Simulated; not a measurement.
# Np2Se2O2, PBE0: a self-consistent calculation at fixed positions

Program: an electronic-structure code (development build), plane waves with its own PAW datasets. The cell matches entry 1563680 of the Crystallography Open Database, at 1.032 times its volume per atom.

## Input

Lengths are in Å, energies in eV and positions fractional. Keys for the starting density, mixing and convergence are left out.

```yaml
crystal:
  lattice:
    - [3.91346927, 0.0, 0.0]
    - [0.0, 3.91346927, 0.0]
    - [0.0, 0.0, 6.99715168]
  atoms:
    - { symbol: Np, position: [0.25, 0.25, 0.18833], spin: 3.0 }
    - { symbol: Np, position: [0.75, 0.75, 0.81167], spin: 3.0 }
    - { symbol: Se, position: [0.25, 0.25, 0.63272] }
    - { symbol: Se, position: [0.75, 0.75, 0.36728] }
    - { symbol: O, position: [0.75, 0.25, 0.0] }
    - { symbol: O, position: [0.25, 0.75, 0.0] }
kpoints:
  mp_grid: { grid: [5, 5, 3], shift: [0, 0, 0] }
magnetization:
  spin_polarized: true
scf:
  occupations: { method: fermi_dirac }
hamiltonian:
  pseudopotentials: { kind: paw }
  xc: pbe0
basis:
  ecutwfc: 420
```

## Result

- Free energy: -41205.2169 eV per cell, -6867.5362 eV per atom (its zero depends on the PAW datasets)
- Energy extrapolated to zero smearing: -41205.2163 eV per cell
- Valence electrons: 74
- k-points at the start of the run: 12
- Spin: collinear
- Total spin moment of the cell: about 6.0 μB

Electrons near each atom are the smooth valence density's integral over a sphere (radii in Å: Np 1.40, Se 1.40, O 0.95). The spheres may overlap, only waves up to 11 Å⁻¹ are summed, and the values aren't ionic charges. The spin moments are the program's own, from other spheres that don't overlap.

| Atom | Electrons | Spin moment, μB |
|---|---|---|
| Np 1 | 11.88 | 2.75 |
| Np 2 | 11.88 | 2.75 |
| Se 3 | 15.14 | -0.10 |
| Se 4 | 15.14 | -0.10 |
| O 5 | 5.77 | -0.04 |
| O 6 | 5.77 | -0.04 |

Long-wave Fourier components of the smooth valence density, as the integral over the cell of the density times exp(-iG·r), in electrons:

| h k l | d, Å | Re | Im |
|---|---|---|---|
| 0 0 1 | 6.997 | 0.91 | 0.00 |
| 0 0 2 | 3.499 | -3.74 | 0.00 |
| 0 1 1 | 3.416 | 3.50 | 0.00 |
| 0 1 -1 | 3.416 | -3.50 | 0.00 |
| 1 0 1 | 3.416 | 3.48 | 0.00 |
| 1 0 -1 | 3.416 | -3.48 | 0.00 |
| 1 1 0 | 2.767 | -23.5 | 0.00 |
| 1 -1 0 | 2.767 | 23.5 | 0.00 |
| 0 1 2 | 2.608 | -26.8 | 0.00 |
| 0 1 -2 | 2.608 | 26.8 | 0.00 |
| 1 0 2 | 2.608 | -26.8 | 0.00 |
| 1 0 -2 | 2.608 | 26.8 | 0.00 |
| 1 1 1 | 2.573 | 17.4 | 0.00 |
| 1 1 -1 | 2.573 | 17.4 | 0.00 |

This state isn't known to be the ground state. An open f shell has many self-consistent states, and a run often ends in a higher one.
